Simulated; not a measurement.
# Bi4S3Br4, r2SCAN: a self-consistent calculation at fixed positions

Program: an electronic-structure code (development build), plane waves with its own PAW datasets. The cell is a crystal's, with a point defect. It was generated, and needn't be a real material.

## Input

Lengths are in Å, energies in eV and positions fractional. Keys for the starting density, mixing and convergence are left out.

```yaml
crystal:
  lattice:
    - [7.796603, -0.13696, 0.288474]
    - [-0.165649, 10.344159, -0.03503]
    - [0.144237, -0.014481, 3.99696]
  atoms:
    - { symbol: Bi, position: [0.143691, 0.102626, 0.28472] }
    - { symbol: Bi, position: [0.889671, 0.844257, 0.698532] }
    - { symbol: Bi, position: [0.627985, 0.373192, 0.267075] }
    - { symbol: Bi, position: [0.343261, 0.595489, 0.78815] }
    - { symbol: S, position: [0.781732, 0.044133, 0.27632] }
    - { symbol: S, position: [0.168579, 0.914386, 0.70199] }
    - { symbol: S, position: [0.297317, 0.446577, 0.200437] }
    - { symbol: Br, position: [0.426277, 0.866717, 0.256696] }
    - { symbol: Br, position: [0.536651, 0.231473, 0.645091] }
    - { symbol: Br, position: [0.974742, 0.655561, 0.299229] }
    - { symbol: Br, position: [0.022086, 0.338717, 0.793214] }
kpoints:
  mp_grid: { grid: [3, 2, 5], shift: [0.0, 0.5, 0.5] }
magnetization:
  spin_polarized: false
scf:
  occupations: { method: fermi_dirac }
  lower_state_search: "off"
hamiltonian:
  pseudopotentials: { kind: paw }
  xc: r2scan
total_charge: -2
basis:
  ecutwfc: 500
```

## Result

- Free energy: -63516.6912 eV per cell, -5774.2447 eV per atom (its zero depends on the PAW datasets)
- Energy extrapolated to zero smearing: -63516.5935 eV per cell
- Valence electrons: 108
- k-points at the start of the run: 15
- Spin: not polarised

Electrons near each atom are the smooth valence density's integral over a sphere (radii in Å: Bi 1.40, S 1.32, Br 1.40). The spheres may overlap, only waves up to 11 Å⁻¹ are summed, and the values aren't ionic charges.

| Atom | Electrons |
|---|---|
| Bi 1 | 12.73 |
| Bi 2 | 12.96 |
| Bi 3 | 13.13 |
| Bi 4 | 12.98 |
| S 5 | 5.19 |
| S 6 | 5.58 |
| S 7 | 5.52 |
| Br 8 | 6.15 |
| Br 9 | 6.53 |
| Br 10 | 6.21 |
| Br 11 | 6.12 |

Long-wave Fourier components of the smooth valence density, as its integral over the cell times exp(-iG·r), in electrons:

| h k l | d, Å | Re | Im |
|---|---|---|---|
| 0 1 0 | 10.339 | 0.60 | -1.13 |
| 1 0 0 | 7.778 | 4.65 | -9.15 |
| 1 -1 0 | 6.317 | 14.0 | -5.63 |
| 1 1 0 | 6.119 | 21.1 | 11.2 |
| 0 2 0 | 5.170 | 2.73 | 8.74 |
| 1 -2 0 | 4.373 | 17.5 | -6.96 |
| 1 2 0 | 4.241 | -20.2 | -13.3 |
| 0 0 1 | 3.989 | -7.53 | -4.95 |
| 2 0 0 | 3.889 | 1.13 | 1.27 |
| 0 1 -1 | 3.728 | 9.36 | 3.36 |
| 0 1 1 | 3.715 | -23.6 | -2.68 |
| 2 -1 0 | 3.680 | 26.7 | -4.04 |
| 1 0 1 | 3.659 | 0.56 | 0.76 |
| 2 1 0 | 3.601 | -29.3 | -3.87 |

This state isn't known to be the ground state.
